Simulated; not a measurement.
# S4Ba2Fe2, PBE: a self-consistent calculation at fixed positions

Program: an electronic-structure code (development build), plane waves with its own PAW datasets. The cell is a known structure type with other elements put in, then strained and with its atoms displaced. It was generated, and needn't be a real material.

## Input

Lengths are in Å, energies in eV and positions fractional. Keys for the starting density, mixing and convergence are left out.

```yaml
crystal:
  lattice:
    - [4.355437, 0.010639, 0.000295]
    - [0.010639, 4.347556, 0.008538]
    - [0.000591, 0.01714, 8.713065]
  atoms:
    - { symbol: S, position: [0.729753, 0.216798, 0.479652] }
    - { symbol: S, position: [0.24275, 0.759224, 0.480405] }
    - { symbol: S, position: [0.26676, 0.275121, 0.172927] }
    - { symbol: S, position: [0.784992, 0.788866, 0.847303] }
    - { symbol: Ba, position: [0.272178, 0.292997, 0.809146] }
    - { symbol: Ba, position: [0.748362, 0.724387, 0.193063] }
    - { symbol: Fe, position: [0.198098, 0.276181, 0.434342] }
    - { symbol: Fe, position: [0.762001, 0.728525, 0.5604] }
kpoints:
  mp_grid: { grid: [4, 4, 2], shift: [0.5, 0.5, 0.0] }
magnetization:
  spin_polarized: false
scf:
  occupations: { method: fermi_dirac }
  lower_state_search: "off"
hamiltonian:
  pseudopotentials: { kind: paw }
  xc: pbe
basis:
  ecutwfc: 420
```

## Result

- Free energy: -24476.2979 eV per cell, -3059.5372 eV per atom (its zero depends on the PAW datasets)
- Energy extrapolated to zero smearing: -24476.1681 eV per cell
- Valence electrons: 76
- k-points at the start of the run: 16
- Spin: not polarised

Electrons near each atom are the smooth valence density's integral over a sphere (radii in Å: S 1.32, Ba 1.40, Fe 1.40). The spheres may overlap, only waves up to 11 Å⁻¹ are summed, and the values aren't ionic charges.

| Atom | Electrons |
|---|---|
| S 1 | 5.69 |
| S 2 | 5.68 |
| S 3 | 5.43 |
| S 4 | 5.36 |
| Ba 5 | 7.40 |
| Ba 6 | 7.45 |
| Fe 7 | 16.38 |
| Fe 8 | 15.99 |

Long-wave Fourier components of the smooth valence density, as its integral over the cell times exp(-iG·r), in electrons:

| h k l | d, Å | Re | Im |
|---|---|---|---|
| 0 0 1 | 8.713 | -27.1 | -2.26 |
| 0 0 2 | 4.356 | 14.3 | 3.24 |
| 1 0 0 | 4.355 | 4.64 | 0.67 |
| 0 1 0 | 4.348 | -5.03 | 0.27 |
| 0 1 1 | 3.896 | -4.92 | 0.93 |
| 1 0 1 | 3.896 | -11.0 | -1.27 |
| 1 0 -1 | 3.896 | 2.26 | 0.44 |
| 0 1 -1 | 3.884 | 9.06 | -0.83 |
| 1 1 0 | 3.084 | -29.9 | 1.14 |
| 0 1 2 | 3.083 | 15.6 | 1.76 |
| 1 0 2 | 3.080 | 19.2 | 4.11 |
| 1 0 -2 | 3.080 | -12.5 | -1.15 |
| 0 1 -2 | 3.071 | -16.7 | 0.58 |
| 1 -1 0 | 3.069 | 28.8 | 3.17 |

This state isn't known to be the ground state.
